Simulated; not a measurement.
# Ni4Pr2, r2SCAN: a self-consistent calculation at fixed positions

Program: an electronic-structure code (development build), plane waves with its own PAW datasets. The cell is disordered. It was generated, and needn't be a real material.

## Input

Lengths are in Å, energies in eV and positions fractional. Keys for the starting density, mixing and convergence are left out.

```yaml
crystal:
  lattice:
    - [4.674223, 0.010243, -0.301605]
    - [0.483684, 4.721174, -0.525648]
    - [0.630012, -0.209074, 4.856784]
  atoms:
    - { symbol: Ni, position: [0.529241, 0.258674, 0.618192] }
    - { symbol: Ni, position: [0.62436, 0.720192, 0.673152] }
    - { symbol: Ni, position: [0.839654, 0.963682, 0.306161] }
    - { symbol: Ni, position: [0.125109, 0.319149, 0.374188] }
    - { symbol: Pr, position: [0.084168, 0.998383, 0.797337] }
    - { symbol: Pr, position: [0.618746, 0.472179, 0.140774] }
kpoints:
  mp_grid: { grid: [4, 4, 4], shift: [0.0, 0.0, 0.5] }
magnetization:
  spin_polarized: false
scf:
  occupations: { method: gaussian, width: 0.1449 }
  lower_state_search: standard
hamiltonian:
  pseudopotentials: { kind: paw }
  xc: r2scan
basis:
  ecutwfc: 500
```

## Result

- Free energy: -37275.5775 eV per cell, -6212.5963 eV per atom (its zero depends on the PAW datasets)
- Energy extrapolated to zero smearing: -37275.4735 eV per cell
- Valence electrons: 98
- k-points at the start of the run: 32
- Spin: not polarised

Electrons near each atom are the smooth valence density's integral over a sphere (radii in Å: Ni 1.38, Pr 1.40). The spheres may overlap, only waves up to 11 Å⁻¹ are summed, and the values aren't ionic charges.

| Atom | Electrons |
|---|---|
| Ni 1 | 18.01 |
| Ni 2 | 17.84 |
| Ni 3 | 17.92 |
| Ni 4 | 17.73 |
| Pr 5 | 10.61 |
| Pr 6 | 10.67 |

Long-wave Fourier components of the smooth valence density, as its integral over the cell times exp(-iG·r), in electrons:

| h k l | d, Å | Re | Im |
|---|---|---|---|
| 0 0 1 | 4.839 | -27.8 | 0.23 |
| 0 1 0 | 4.694 | 5.13 | -12.6 |
| 1 0 0 | 4.640 | -6.07 | 17.8 |
| 0 1 -1 | 3.647 | 9.30 | 11.6 |
| 1 1 0 | 3.519 | -1.98 | 3.81 |
| 1 0 1 | 3.493 | 4.15 | -25.9 |
| 1 0 -1 | 3.221 | 4.22 | 22.1 |
| 0 1 1 | 3.147 | -10.4 | 9.82 |
| 1 -1 0 | 3.117 | 33.0 | 9.24 |
| 1 1 -1 | 2.914 | 2.75 | -9.43 |
| 1 -1 1 | 2.823 | 12.1 | -10.8 |
| 1 1 1 | 2.783 | 21.9 | -6.63 |
| 1 -1 -1 | 2.457 | -24.6 | -6.01 |
| 0 0 2 | 2.420 | -19.2 | -3.66 |

This state isn't known to be the ground state.
